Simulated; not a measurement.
# ScZn, PBE: a self-consistent calculation at fixed positions

Program: an electronic-structure code (development build), plane waves with its own PAW datasets. The cell is a known structure type with other elements put in, then strained and with its atoms displaced. It was generated, and needn't be a real material.

## Input

Lengths are in Å, energies in eV and positions fractional. Keys for the starting density, mixing and convergence are left out.

```yaml
crystal:
  lattice:
    - [3.276551, -0.007042, 0.008959]
    - [-0.007042, 3.255621, -0.028358]
    - [0.008959, -0.028358, 3.261045]
  atoms:
    - { symbol: Sc, position: [0.469205, 0.492159, 0.49329] }
    - { symbol: Zn, position: [0.927878, 0.957111, 0.997373] }
kpoints:
  mp_grid: { grid: [6, 6, 6], shift: [0.5, 0.0, 0.5] }
magnetization:
  spin_polarized: false
scf:
  occupations: { method: fermi_dirac }
  lower_state_search: "off"
hamiltonian:
  pseudopotentials: { kind: paw }
  xc: pbe
basis:
  ecutwfc: 420
```

## Result

- Free energy: -5455.4869 eV per cell, -2727.7435 eV per atom (its zero depends on the PAW datasets)
- Energy extrapolated to zero smearing: -5455.4565 eV per cell
- Valence electrons: 23
- k-points at the start of the run: 108
- Spin: not polarised

Electrons near each atom are the smooth valence density's integral over a sphere (radii in Å: Sc 1.40, Zn 1.40). The spheres may overlap, only waves up to 11 Å⁻¹ are summed, and the values aren't ionic charges.

| Atom | Electrons |
|---|---|
| Sc 1 | 9.61 |
| Zn 2 | 11.43 |

Long-wave Fourier components of the smooth valence density, as its integral over the cell times exp(-iG·r), in electrons:

| h k l | d, Å | Re | Im |
|---|---|---|---|
| 1 0 0 | 3.276 | 1.32 | 2.60 |
| 0 0 1 | 3.261 | 2.11 | -0.14 |
| 0 1 0 | 3.255 | 1.79 | 2.04 |
| 0 1 -1 | 2.324 | 11.8 | 1.82 |
| 1 0 1 | 2.317 | 11.1 | 4.36 |
| 1 -1 0 | 2.314 | 11.8 | 2.00 |
| 1 0 -1 | 2.305 | 11.2 | 3.73 |
| 1 1 0 | 2.304 | 10.0 | 5.85 |
| 0 1 1 | 2.284 | 11.5 | 2.43 |
| 1 -1 1 | 1.902 | 2.11 | 0.48 |
| 1 1 -1 | 1.889 | 0.81 | 3.12 |
| 1 1 1 | 1.874 | 0.77 | 2.94 |
| 1 -1 -1 | 1.873 | 2.11 | 0.60 |
| 2 0 0 | 1.638 | 5.97 | 5.27 |

This state isn't known to be the ground state.
